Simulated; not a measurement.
# Ag2Al2S4, HSE06: a self-consistent calculation at fixed positions

Program: an electronic-structure code (development build), plane waves with its own PAW datasets. The cell is strained, with displaced atoms. It was generated, and needn't be a real material.

## Input

Lengths are in Å, energies in eV and positions fractional. Keys for the starting density, mixing and convergence are left out.

```yaml
crystal:
  lattice:
    - [0.067291, 5.663282, 0.01748]
    - [5.526043, 0.067291, 0.097477]
    - [2.708861, 2.84954, -5.100023]
  atoms:
    - { symbol: Ag, position: [0.993505, 0.015299, 0.974973] }
    - { symbol: Ag, position: [0.750867, 0.277071, 0.488897] }
    - { symbol: Al, position: [0.495252, 0.514207, 0.00547] }
    - { symbol: Al, position: [0.264223, 0.765717, 0.486277] }
    - { symbol: S, position: [0.391244, 0.43987, 0.724797] }
    - { symbol: S, position: [0.574333, 0.123334, 0.279078] }
    - { symbol: S, position: [0.880636, 0.845738, 0.723448] }
    - { symbol: S, position: [0.192867, 0.614719, 0.255338] }
kpoints:
  mp_grid: { grid: [2, 2, 2], shift: [0, 0, 0] }
magnetization:
  spin_polarized: false
scf:
  occupations: { method: fermi_dirac }
hamiltonian:
  pseudopotentials: { kind: paw }
  xc: hse06
basis:
  ecutwfc: 420
```

## Result

The hybrid ran on the mesh above. Its free energy and density were then corrected to a 4×4×4 mesh, by adding the change that a PBE run showed between the two meshes.

- Free energy: -19879.6805 eV per cell, -2484.9601 eV per atom (its zero depends on the PAW datasets)
- Valence electrons: 68
- k-points at the start of the run: 8
- Spin: not polarised

Electrons near each atom are the smooth valence density's integral over a sphere (radii in Å: Ag 1.40, Al 1.40, S 1.32). The spheres may overlap, only waves up to 11 Å⁻¹ are summed, and the values aren't ionic charges.

| Atom | Electrons |
|---|---|
| Ag 1 | 18.02 |
| Ag 2 | 18.23 |
| Al 3 | 2.63 |
| Al 4 | 2.85 |
| S 5 | 5.59 |
| S 6 | 5.59 |
| S 7 | 5.56 |
| S 8 | 5.68 |

Long-wave Fourier components of the smooth valence density, as the integral over the cell of the density times exp(-iG·r), in electrons:

| h k l | d, Å | Re | Im |
|---|---|---|---|
| 0 0 1 | 5.155 | -2.65 | 1.20 |
| 1 0 0 | 4.974 | 11.9 | 13.2 |
| 1 0 1 | 4.951 | 13.6 | -9.47 |
| 0 1 0 | 4.940 | 10.2 | -13.9 |
| 0 1 1 | 4.800 | 13.8 | 14.3 |
| 1 1 1 | 4.001 | 0.12 | 2.33 |
| 1 -1 0 | 3.907 | 0.41 | 0.70 |
| 1 1 0 | 3.206 | 28.5 | 7.98 |
| 1 -1 1 | 3.145 | 26.3 | 17.8 |
| 1 1 2 | 3.118 | 26.1 | -7.99 |
| 1 -1 -1 | 3.083 | 26.1 | -9.28 |
| 0 1 -1 | 2.964 | 15.8 | 9.56 |
| 1 0 -1 | 2.945 | 13.1 | -15.1 |
| 1 0 2 | 2.931 | 10.9 | 16.8 |

This state isn't known to be the ground state.
